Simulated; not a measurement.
# Cd2In4S8, a composed functional: a self-consistent calculation at fixed positions

Program: an electronic-structure code (development build), plane waves with its own PAW datasets. The cell is strained, with displaced atoms. It was generated, and needn't be a real material.

## Input

Lengths are in Å, energies in eV and positions fractional. Keys for the starting density, mixing and convergence are left out.

```yaml
crystal:
  lattice:
    - [0.024944, 5.416923, 5.550769]
    - [5.670587, -0.027699, 5.603412]
    - [5.613874, 5.412852, 0.029015]
  atoms:
    - { symbol: Cd, position: [0.008217, 0.020484, 0.989072] }
    - { symbol: Cd, position: [0.257676, 0.246803, 0.237157] }
    - { symbol: In, position: [0.623485, 0.630845, 0.627799] }
    - { symbol: In, position: [0.127757, 0.635418, 0.611397] }
    - { symbol: In, position: [0.622907, 0.614186, 0.126125] }
    - { symbol: In, position: [0.608812, 0.131855, 0.626566] }
    - { symbol: S, position: [0.366865, 0.401695, 0.391702] }
    - { symbol: S, position: [0.413002, 0.844201, 0.86473] }
    - { symbol: S, position: [0.371897, 0.387106, 0.849167] }
    - { symbol: S, position: [0.846122, 0.419449, 0.870559] }
    - { symbol: S, position: [0.843294, 0.38628, 0.38943] }
    - { symbol: S, position: [0.85087, 0.881552, 0.856573] }
    - { symbol: S, position: [0.380027, 0.846074, 0.382054] }
    - { symbol: S, position: [0.857314, 0.858453, 0.413754] }
kpoints:
  mp_grid: { grid: [3, 3, 3], shift: [0.5, 0.5, 0.0] }
magnetization:
  spin_polarized: false
scf:
  occupations: { method: fermi_dirac }
  lower_state_search: "off"
hamiltonian:
  pseudopotentials: { kind: paw }
  xc:
    exchange: { pbe: { weight: 1.0, kappa: 0.979, mu: 0.2543 } }
    correlation: lda
basis:
  ecutwfc: 420
```

## Result

- Free energy: -46847.9957 eV per cell, -3346.2854 eV per atom (its zero depends on the PAW datasets)
- Energy extrapolated to zero smearing: -46847.9956 eV per cell
- Valence electrons: 140
- k-points at the start of the run: 14
- Spin: not polarised

Electrons near each atom are the smooth valence density's integral over a sphere (radii in Å: Cd 1.40, In 1.40, S 1.32). The spheres may overlap, only waves up to 11 Å⁻¹ are summed, and the values aren't ionic charges.

| Atom | Electrons |
|---|---|
| Cd 1 | 18.60 |
| Cd 2 | 18.67 |
| In 3 | 11.41 |
| In 4 | 11.40 |
| In 5 | 11.39 |
| In 6 | 11.34 |
| S 7 | 5.41 |
| S 8 | 5.43 |
| S 9 | 5.40 |
| S 10 | 5.43 |
| S 11 | 5.35 |
| S 12 | 5.34 |
| S 13 | 5.39 |
| S 14 | 5.39 |

Long-wave Fourier components of the smooth valence density, as the integral over the cell of the density times exp(-iG·r), in electrons:

| h k l | d, Å | Re | Im |
|---|---|---|---|
| 0 1 0 | 6.447 | -1.24 | -0.82 |
| 1 1 1 | 6.404 | -0.29 | -3.87 |
| 1 0 0 | 6.368 | -2.79 | -1.30 |
| 0 0 1 | 6.362 | 0.16 | 1.66 |
| 0 1 1 | 5.629 | -0.70 | -2.94 |
| 1 1 0 | 5.562 | 0.48 | -2.67 |
| 1 0 1 | 5.429 | -1.60 | -0.33 |
| 1 2 1 | 3.986 | 31.3 | 0.92 |
| 1 0 -1 | 3.928 | 31.2 | -1.22 |
| 1 -1 0 | 3.919 | 31.8 | -0.05 |
| 1 1 2 | 3.897 | 31.4 | 2.65 |
| 0 1 -1 | 3.893 | 31.0 | -6.27 |
| 2 1 1 | 3.877 | 31.0 | 0.81 |
| 0 2 1 | 3.400 | 25.7 | 20.3 |

This state isn't known to be the ground state.
